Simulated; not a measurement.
# ZrTe, r2SCAN: a self-consistent calculation at fixed positions

Program: an electronic-structure code (development build), plane waves with its own PAW datasets. The cell is a known structure type with other elements put in, at an estimated volume. It was generated, and needn't be a real material.

## Input

Lengths are in Å, energies in eV and positions fractional. Keys for the starting density, mixing and convergence are left out.

```yaml
crystal:
  lattice:
    - [3.55533, 0.0, 0.0]
    - [0.0, 3.55533, 0.0]
    - [0.0, 0.0, 3.55533]
  atoms:
    - { symbol: Zr, position: [0.0, 0.0, 0.0] }
    - { symbol: Te, position: [0.5, 0.5, 0.5] }
kpoints:
  mp_grid: { grid: [5, 5, 5], shift: [0.0, 0.0, 0.0] }
magnetization:
  spin_polarized: false
scf:
  occupations: { method: gaussian, width: 0.1037 }
  lower_state_search: "off"
hamiltonian:
  pseudopotentials: { kind: paw }
  xc: r2scan
basis:
  ecutwfc: 500
```

## Result

- Free energy: -11191.5903 eV per cell, -5595.7951 eV per atom (its zero depends on the PAW datasets)
- Energy extrapolated to zero smearing: -11191.5857 eV per cell
- Valence electrons: 28
- k-points at the start of the run: 10
- Spin: not polarised

Electrons near each atom are the smooth valence density's integral over a sphere (radii in Å: Zr 1.40, Te 1.40). The spheres may overlap, only waves up to 11 Å⁻¹ are summed, and the values aren't ionic charges.

| Atom | Electrons |
|---|---|
| Zr 1 | 9.97 |
| Te 2 | 14.32 |

Long-wave Fourier components of the smooth valence density, as the integral over the cell of the density times exp(-iG·r), in electrons:

| h k l | d, Å | Re | Im |
|---|---|---|---|
| 0 0 1 | 3.555 | -3.70 | 0.00 |
| 0 1 0 | 3.555 | -3.70 | 0.00 |
| 1 0 0 | 3.555 | -3.70 | 0.00 |
| 0 1 1 | 2.514 | 12.5 | 0.00 |
| 0 1 -1 | 2.514 | 12.5 | 0.00 |
| 1 0 1 | 2.514 | 12.5 | 0.00 |
| 1 0 -1 | 2.514 | 12.5 | 0.00 |
| 1 1 0 | 2.514 | 12.5 | 0.00 |
| 1 -1 0 | 2.514 | 12.5 | 0.00 |
| 1 1 1 | 2.053 | -2.92 | 0.00 |
| 1 1 -1 | 2.053 | -2.92 | 0.00 |
| 1 -1 1 | 2.053 | -2.92 | 0.00 |
| 1 -1 -1 | 2.053 | -2.92 | 0.00 |
| 0 0 2 | 1.778 | 7.55 | 0.00 |

This state isn't known to be the ground state.
